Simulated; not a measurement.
# Tl2O4ISm, PBE: a self-consistent calculation at fixed positions

Program: an electronic-structure code (development build), plane waves with its own PAW datasets. The cell is a known structure type with other elements put in, then strained and with its atoms displaced. It was generated, and needn't be a real material.

## Input

Lengths are in Å, energies in eV and positions fractional. Keys for the starting density, mixing and convergence are left out.

```yaml
crystal:
  lattice:
    - [3.963677, 0.009413, -0.000669]
    - [0.009413, 3.940704, -0.103123]
    - [-0.001631, -0.251268, 9.872126]
  atoms:
    - { symbol: Tl, position: [0.483853, 0.558369, 0.775394] }
    - { symbol: Tl, position: [0.474491, 0.499066, 0.274436] }
    - { symbol: O, position: [0.479518, 0.029465, 0.88183] }
    - { symbol: O, position: [0.028088, 0.453414, 0.827177] }
    - { symbol: O, position: [0.456179, 0.054547, 0.134555] }
    - { symbol: O, position: [0.00664, 0.477627, 0.138175] }
    - { symbol: I, position: [0.05881, 0.00849, 0.493492] }
    - { symbol: Sm, position: [0.014885, 0.966717, 0.002762] }
kpoints:
  mp_grid: { grid: [5, 5, 2], shift: [0.5, 0.5, 0.5] }
magnetization:
  spin_polarized: false
scf:
  occupations: { method: fermi_dirac }
  lower_state_search: "off"
hamiltonian:
  pseudopotentials: { kind: paw }
  xc: pbe
basis:
  ecutwfc: 420
```

## Result

- Free energy: -40909.8810 eV per cell, -5113.7351 eV per atom (its zero depends on the PAW datasets)
- Energy extrapolated to zero smearing: -40909.5404 eV per cell
- Valence electrons: 83
- k-points at the start of the run: 25
- Spin: not polarised

Electrons near each atom are the smooth valence density's integral over a sphere (radii in Å: Tl 1.40, O 0.95, I 1.40, Sm 1.40). The spheres may overlap, only waves up to 11 Å⁻¹ are summed, and the values aren't ionic charges.

| Atom | Electrons |
|---|---|
| Tl 1 | 11.53 |
| Tl 2 | 11.18 |
| O 3 | 5.67 |
| O 4 | 5.66 |
| O 5 | 5.58 |
| O 6 | 5.56 |
| I 7 | 15.03 |
| Sm 8 | 13.76 |

Long-wave Fourier components of the smooth valence density, as its integral over the cell times exp(-iG·r), in electrons:

| h k l | d, Å | Re | Im |
|---|---|---|---|
| 0 0 1 | 9.862 | 13.6 | -0.70 |
| 0 0 2 | 4.931 | 2.86 | 5.90 |
| 1 0 0 | 3.964 | 5.17 | -10.9 |
| 0 1 0 | 3.937 | 5.97 | -0.24 |
| 0 1 -1 | 3.723 | 2.51 | 0.99 |
| 1 0 -1 | 3.678 | -1.49 | 1.30 |
| 1 0 1 | 3.678 | -2.76 | 1.62 |
| 0 1 1 | 3.593 | -3.06 | -0.40 |
| 0 0 3 | 3.287 | -17.1 | -3.77 |
| 0 1 -2 | 3.157 | 36.7 | 2.53 |
| 1 0 -2 | 3.090 | 28.0 | 2.59 |
| 1 0 2 | 3.089 | 29.3 | -7.07 |
| 0 1 2 | 3.002 | 33.3 | -2.62 |
| 1 1 0 | 2.800 | 11.9 | -4.01 |

This state isn't known to be the ground state.
